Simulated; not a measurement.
# SrPt3Al2, r2SCAN: a self-consistent calculation at fixed positions

Program: an electronic-structure code (development build), plane waves with its own PAW datasets. The cell is strained, with displaced atoms. It was generated, and needn't be a real material.

## Input

Lengths are in Å, energies in eV and positions fractional. Keys for the starting density, mixing and convergence are left out.

```yaml
crystal:
  lattice:
    - [5.860622, 0.017515, 0.096296]
    - [-2.915142, 4.804844, -0.141126]
    - [0.066215, -0.073824, 4.008727]
  atoms:
    - { symbol: Sr, position: [0.016204, 0.018596, 0.001906] }
    - { symbol: Pt, position: [0.500239, 0.008685, 0.489282] }
    - { symbol: Pt, position: [0.512197, 0.526011, 0.51685] }
    - { symbol: Pt, position: [0.994965, 0.474157, 0.526669] }
    - { symbol: Al, position: [0.662996, 0.327154, 0.033613] }
    - { symbol: Al, position: [0.325358, 0.68029, 0.004357] }
kpoints:
  mp_grid: { grid: [4, 4, 5], shift: [0.5, 0.5, 0.5] }
magnetization:
  spin_polarized: false
scf:
  occupations: { method: fermi_dirac }
  lower_state_search: "off"
hamiltonian:
  pseudopotentials: { kind: paw }
  xc: r2scan
basis:
  ecutwfc: 500
```

## Result

- Free energy: -42252.4920 eV per cell, -7042.0820 eV per atom (its zero depends on the PAW datasets)
- Energy extrapolated to zero smearing: -42252.4544 eV per cell
- Valence electrons: 70
- k-points at the start of the run: 40
- Spin: not polarised

Electrons near each atom are the smooth valence density's integral over a sphere (radii in Å: Sr 1.40, Pt 1.40, Al 1.40). The spheres may overlap, only waves up to 11 Å⁻¹ are summed, and the values aren't ionic charges.

| Atom | Electrons |
|---|---|
| Sr 1 | 8.05 |
| Pt 2 | 17.19 |
| Pt 3 | 17.06 |
| Pt 4 | 17.09 |
| Al 5 | 2.42 |
| Al 6 | 2.41 |

Long-wave Fourier components of the smooth valence density, as its integral over the cell times exp(-iG·r), in electrons:

| h k l | d, Å | Re | Im |
|---|---|---|---|
| 1 0 0 | 5.019 | -9.38 | 0.85 |
| 1 -1 0 | 4.988 | -9.50 | 2.45 |
| 0 1 0 | 4.811 | -8.76 | -1.58 |
| 0 0 1 | 4.005 | -31.6 | 2.40 |
| 1 -1 1 | 3.199 | 15.0 | -1.68 |
| 1 0 1 | 3.144 | 15.6 | -0.23 |
| 0 1 -1 | 3.137 | 15.2 | 3.89 |
| 1 0 -1 | 3.118 | 15.6 | -3.26 |
| 1 -1 -1 | 3.052 | 15.4 | -1.85 |
| 0 1 1 | 3.022 | 14.6 | -3.68 |
| 2 -1 0 | 2.929 | -5.44 | 1.22 |
| 1 1 0 | 2.822 | -5.59 | -4.75 |
| 1 -2 0 | 2.805 | -5.49 | -5.95 |
| 2 0 0 | 2.510 | 30.1 | -1.56 |

This state isn't known to be the ground state.
